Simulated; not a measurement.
# Sn4Pd4La4, a composed functional: a self-consistent calculation at fixed positions

Program: an electronic-structure code (development build), plane waves with its own PAW datasets. The cell is a known structure type with other elements put in, at an estimated volume. It was generated, and needn't be a real material.

## Input

Lengths are in Å, energies in eV and positions fractional. Keys for the starting density, mixing and convergence are left out.

```yaml
crystal:
  lattice:
    - [7.516536, 0.0, 0.0]
    - [0.0, 4.689737, 0.0]
    - [0.0, 0.0, 7.958099]
  atoms:
    - { symbol: Sn, position: [0.301, 0.25, 0.41] }
    - { symbol: Sn, position: [0.199, 0.75, 0.91] }
    - { symbol: Sn, position: [0.801, 0.25, 0.09] }
    - { symbol: Sn, position: [0.699, 0.75, 0.59] }
    - { symbol: Pd, position: [0.199, 0.25, 0.09] }
    - { symbol: Pd, position: [0.301, 0.75, 0.59] }
    - { symbol: Pd, position: [0.699, 0.25, 0.41] }
    - { symbol: Pd, position: [0.801, 0.75, 0.91] }
    - { symbol: La, position: [0.0, 0.25, 0.7] }
    - { symbol: La, position: [0.5, 0.75, 0.2] }
    - { symbol: La, position: [0.5, 0.25, 0.8] }
    - { symbol: La, position: [0.0, 0.75, 0.3] }
kpoints:
  mp_grid: { grid: [3, 4, 3], shift: [0.0, 0.0, 0.5] }
magnetization:
  spin_polarized: false
scf:
  occupations: { method: fermi_dirac }
  lower_state_search: "off"
hamiltonian:
  pseudopotentials: { kind: paw }
  xc: { exchange: rpw86, correlation: none }
basis:
  ecutwfc: 420
```

## Result

- Free energy: -76697.0373 eV per cell, -6391.4198 eV per atom (its zero depends on the PAW datasets)
- Energy extrapolated to zero smearing: -76696.8693 eV per cell
- Valence electrons: 172
- k-points at the start of the run: 12
- Spin: not polarised

Electrons near each atom are the smooth valence density's integral over a sphere (radii in Å: Sn 1.40, Pd 1.40, La 1.40). The spheres may overlap, only waves up to 11 Å⁻¹ are summed, and the values aren't ionic charges.

| Atom | Electrons |
|---|---|
| Sn 1 | 12.51 |
| Sn 2 | 12.51 |
| Sn 3 | 12.51 |
| Sn 4 | 12.51 |
| Pd 5 | 17.40 |
| Pd 6 | 17.40 |
| Pd 7 | 17.40 |
| Pd 8 | 17.40 |
| La 9 | 8.26 |
| La 10 | 8.26 |
| La 11 | 8.26 |
| La 12 | 8.26 |

Long-wave Fourier components of the smooth valence density, as its integral over the cell times exp(-iG·r), in electrons:

| h k l | d, Å | Re | Im |
|---|---|---|---|
| 1 0 1 | 5.464 | 19.5 | 0.00 |
| 1 0 -1 | 5.464 | 19.5 | 0.00 |
| 0 1 1 | 4.040 | -29.2 | 0.00 |
| 0 1 -1 | 4.040 | 29.2 | 0.00 |
| 0 0 2 | 3.979 | 21.8 | 0.00 |
| 2 0 0 | 3.758 | -52.6 | 0.00 |
| 1 1 1 | 3.559 | -12.1 | 0.00 |
| 1 1 -1 | 3.559 | -12.1 | 0.00 |
| 1 -1 1 | 3.559 | 12.1 | 0.00 |
| 1 -1 -1 | 3.559 | 12.1 | 0.00 |
| 1 0 2 | 3.517 | -13.0 | 0.00 |
| 1 0 -2 | 3.517 | 13.0 | 0.00 |
| 2 0 1 | 3.398 | -4.70 | 0.00 |
| 2 0 -1 | 3.398 | 4.70 | 0.00 |

This state isn't known to be the ground state.
